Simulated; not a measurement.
# Cl10K2, a composed functional: a self-consistent calculation at fixed positions

Program: an electronic-structure code (development build), plane waves with its own PAW datasets. The cell is a known structure type with other elements put in, at an estimated volume. It was generated, and needn't be a real material.

## Input

Lengths are in Å, energies in eV and positions fractional. Keys for the starting density, mixing and convergence are left out.

```yaml
crystal:
  lattice:
    - [4.138853, 5.8941, 0.0]
    - [4.138853, -5.8941, 0.0]
    - [2.305762, 0.0, -8.371014]
  atoms:
    - { symbol: Cl, position: [0.2885, 0.7115, 0.75] }
    - { symbol: Cl, position: [0.7115, 0.2885, 0.25] }
    - { symbol: Cl, position: [0.3818, 0.2544, 0.6635] }
    - { symbol: Cl, position: [0.7456, 0.6182, 0.8365] }
    - { symbol: Cl, position: [0.6182, 0.7456, 0.3365] }
    - { symbol: Cl, position: [0.2544, 0.3818, 0.1635] }
    - { symbol: Cl, position: [0.1234, 0.8654, 0.4376] }
    - { symbol: Cl, position: [0.1346, 0.8766, 0.0624] }
    - { symbol: Cl, position: [0.8766, 0.1346, 0.5624] }
    - { symbol: Cl, position: [0.8654, 0.1234, 0.9376] }
    - { symbol: K, position: [0.0717, 0.9283, 0.75] }
    - { symbol: K, position: [0.9283, 0.0717, 0.25] }
kpoints:
  mp_grid: { grid: [3, 3, 2], shift: [0.5, 0.5, 0.0] }
magnetization:
  spin_polarized: false
scf:
  occupations: { method: fermi_dirac, width: 0.0688 }
  lower_state_search: "off"
hamiltonian:
  pseudopotentials: { kind: paw }
  xc:
    exchange: { pbe: { weight: 1.0, kappa: 1.216, mu: 0.1624 } }
    correlation: lyp
basis:
  ecutwfc: 420
```

## Result

- Free energy: -13746.7806 eV per cell, -1145.5650 eV per atom (its zero depends on the PAW datasets)
- Energy extrapolated to zero smearing: -13746.4755 eV per cell
- Valence electrons: 88
- k-points at the start of the run: 8
- Spin: not polarised

Electrons near each atom are the smooth valence density's integral over a sphere (radii in Å: Cl 1.28, K 1.40). The spheres may overlap, only waves up to 11 Å⁻¹ are summed, and the values aren't ionic charges.

| Atom | Electrons |
|---|---|
| Cl 1 | 5.91 |
| Cl 2 | 5.91 |
| Cl 3 | 5.93 |
| Cl 4 | 5.93 |
| Cl 5 | 5.93 |
| Cl 6 | 5.93 |
| Cl 7 | 5.94 |
| Cl 8 | 5.94 |
| Cl 9 | 5.94 |
| Cl 10 | 5.94 |
| K 11 | 8.13 |
| K 12 | 8.13 |

Long-wave Fourier components of the smooth valence density, as its integral over the cell times exp(-iG·r), in electrons:

| h k l | d, Å | Re | Im |
|---|---|---|---|
| 0 1 0 | 6.609 | 18.3 | 0.00 |
| 1 0 0 | 6.609 | 18.3 | 0.00 |
| 1 -1 0 | 5.894 | 13.9 | 0.00 |
| 0 1 1 | 5.850 | -11.8 | 0.00 |
| 1 0 1 | 5.850 | 11.8 | 0.00 |
| 1 -1 1 | 4.819 | 10.8 | 0.00 |
| 1 -1 -1 | 4.819 | -10.8 | 0.00 |
| 0 1 -1 | 4.708 | 4.04 | 0.00 |
| 1 0 -1 | 4.708 | -4.04 | 0.00 |
| 0 0 2 | 4.186 | -17.7 | 0.00 |
| 1 1 0 | 3.990 | 27.8 | 0.00 |
| 0 1 2 | 3.950 | -10.6 | 0.00 |
| 1 0 2 | 3.950 | -10.6 | 0.00 |
| 1 -2 0 | 3.525 | -7.07 | 0.00 |

This state isn't known to be the ground state.
